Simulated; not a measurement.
# Pt2Cu2Se10Rb2, PBE: a self-consistent calculation at fixed positions

Program: an electronic-structure code (development build), plane waves with its own PAW datasets. The cell is a known structure type with other elements put in, then strained and with its atoms displaced. It was generated, and needn't be a real material.

## Input

Lengths are in Å, energies in eV and positions fractional. Keys for the starting density, mixing and convergence are left out.

```yaml
crystal:
  lattice:
    - [6.292589, 0.030706, 0.009253]
    - [0.035685, 7.195189, -0.023559]
    - [-1.911826, -0.03788, 8.888997]
  atoms:
    - { symbol: Pt, position: [0.492126, 0.007968, 0.491669] }
    - { symbol: Pt, position: [0.530616, 0.488667, 0.500782] }
    - { symbol: Cu, position: [0.109797, 0.248889, 0.641921] }
    - { symbol: Cu, position: [0.917342, 0.740277, 0.379277] }
    - { symbol: Se, position: [0.72743, 0.247413, 0.623487] }
    - { symbol: Se, position: [0.294767, 0.725945, 0.403971] }
    - { symbol: Se, position: [0.703761, 0.270345, 0.893936] }
    - { symbol: Se, position: [0.275426, 0.750764, 0.091594] }
    - { symbol: Se, position: [0.052352, 0.740682, 0.649254] }
    - { symbol: Se, position: [0.954113, 0.244099, 0.314718] }
    - { symbol: Se, position: [0.315748, 0.005996, 0.684897] }
    - { symbol: Se, position: [0.669346, 0.460802, 0.298564] }
    - { symbol: Se, position: [0.6586, 0.989663, 0.301482] }
    - { symbol: Se, position: [0.333357, 0.5166, 0.715119] }
    - { symbol: Rb, position: [0.289539, 0.259281, 0.035418] }
    - { symbol: Rb, position: [0.729166, 0.729198, 0.933893] }
kpoints:
  mp_grid: { grid: [3, 3, 2], shift: [0.0, 0.0, 0.5] }
magnetization:
  spin_polarized: false
scf:
  occupations: { method: fermi_dirac }
  lower_state_search: "off"
hamiltonian:
  pseudopotentials: { kind: paw }
  xc: pbe
basis:
  ecutwfc: 420
```

## Result

- Free energy: -99524.9240 eV per cell, -6220.3077 eV per atom (its zero depends on the PAW datasets)
- Energy extrapolated to zero smearing: -99524.9068 eV per cell
- Valence electrons: 252
- k-points at the start of the run: 9
- Spin: not polarised

Electrons near each atom are the smooth valence density's integral over a sphere (radii in Å: Pt 1.40, Cu 1.40, Se 1.40, Rb 1.40). The spheres may overlap, only waves up to 11 Å⁻¹ are summed, and the values aren't ionic charges.

| Atom | Electrons |
|---|---|
| Pt 1 | 17.46 |
| Pt 2 | 17.49 |
| Cu 3 | 18.79 |
| Cu 4 | 18.62 |
| Se 5 | 15.33 |
| Se 6 | 15.24 |
| Se 7 | 14.92 |
| Se 8 | 14.79 |
| Se 9 | 15.03 |
| Se 10 | 14.93 |
| Se 11 | 15.41 |
| Se 12 | 15.38 |
| Se 13 | 15.28 |
| Se 14 | 15.12 |
| Rb 15 | 7.48 |
| Rb 16 | 7.46 |

Long-wave Fourier components of the smooth valence density, as its integral over the cell times exp(-iG·r), in electrons:

| h k l | d, Å | Re | Im |
|---|---|---|---|
| 0 0 1 | 8.892 | -75.5 | 3.57 |
| 0 1 0 | 7.195 | -5.98 | -3.76 |
| 1 0 0 | 6.154 | -17.9 | -1.65 |
| 1 0 -1 | 5.641 | -27.8 | -0.64 |
| 0 1 -1 | 5.611 | -30.7 | -0.57 |
| 0 1 1 | 5.575 | 24.8 | -5.21 |
| 1 1 0 | 4.696 | 32.0 | -0.17 |
| 1 -1 0 | 4.657 | -31.5 | -8.89 |
| 1 0 1 | 4.628 | 32.0 | 0.12 |
| 1 1 -1 | 4.465 | 4.89 | -1.34 |
| 0 0 2 | 4.446 | -6.44 | 0.76 |
| 1 -1 -1 | 4.414 | -3.82 | 0.40 |
| 1 0 -2 | 4.025 | 31.2 | 2.54 |
| 1 1 1 | 3.897 | -2.78 | -0.28 |

This state isn't known to be the ground state.
